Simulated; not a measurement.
# Tl2Sr, BLYP: a self-consistent calculation at fixed positions

Program: an electronic-structure code (development build), plane waves with its own PAW datasets. The cell is a known structure type with other elements put in, then strained and with its atoms displaced. It was generated, and needn't be a real material.

## Input

Lengths are in Å, energies in eV and positions fractional. Keys for the starting density, mixing and convergence are left out.

```yaml
crystal:
  lattice:
    - [0.079492, 4.917873, 0.129611]
    - [5.174899, 0.079492, -0.011456]
    - [2.640533, 2.347788, -5.424147]
  atoms:
    - { symbol: Tl, position: [0.749658, 0.285831, 0.471676] }
    - { symbol: Tl, position: [0.239442, 0.730611, 0.488367] }
    - { symbol: Sr, position: [0.966882, 0.020841, 0.990339] }
kpoints:
  mp_grid: { grid: [4, 4, 4], shift: [0.0, 0.5, 0.5] }
magnetization:
  spin_polarized: false
scf:
  occupations: { method: fermi_dirac, width: 0.0879 }
  lower_state_search: "off"
hamiltonian:
  pseudopotentials: { kind: paw }
  xc: blyp
basis:
  ecutwfc: 420
```

## Result

- Free energy: -26501.0747 eV per cell, -8833.6916 eV per atom (its zero depends on the PAW datasets)
- Energy extrapolated to zero smearing: -26501.0248 eV per cell
- Valence electrons: 36
- k-points at the start of the run: 32
- Spin: not polarised

Electrons near each atom are the smooth valence density's integral over a sphere (radii in Å: Tl 1.40, Sr 1.40). The spheres may overlap, only waves up to 11 Å⁻¹ are summed, and the values aren't ionic charges.

| Atom | Electrons |
|---|---|
| Tl 1 | 11.24 |
| Tl 2 | 11.24 |
| Sr 3 | 7.94 |

Long-wave Fourier components of the smooth valence density, as its integral over the cell times exp(-iG·r), in electrons:

| h k l | d, Å | Re | Im |
|---|---|---|---|
| 0 0 1 | 5.477 | -13.5 | -2.19 |
| 0 1 1 | 4.688 | 9.06 | -0.31 |
| 0 1 0 | 4.667 | 3.27 | -0.70 |
| 1 0 0 | 4.574 | 7.10 | 1.40 |
| 1 0 1 | 4.393 | 6.58 | 1.77 |
| 1 1 1 | 3.619 | -10.7 | -0.99 |
| 1 -1 0 | 3.506 | -10.7 | 0.46 |
| 1 1 0 | 3.070 | 18.5 | 0.11 |
| 1 -1 -1 | 3.012 | 18.2 | 0.73 |
| 1 0 -1 | 3.009 | 3.40 | 0.77 |
| 0 1 2 | 2.991 | 3.68 | -0.21 |
| 0 1 -1 | 2.975 | 7.42 | -1.38 |
| 1 1 2 | 2.971 | 17.7 | 4.05 |
| 1 -1 1 | 2.898 | 16.8 | 4.45 |

This state isn't known to be the ground state.
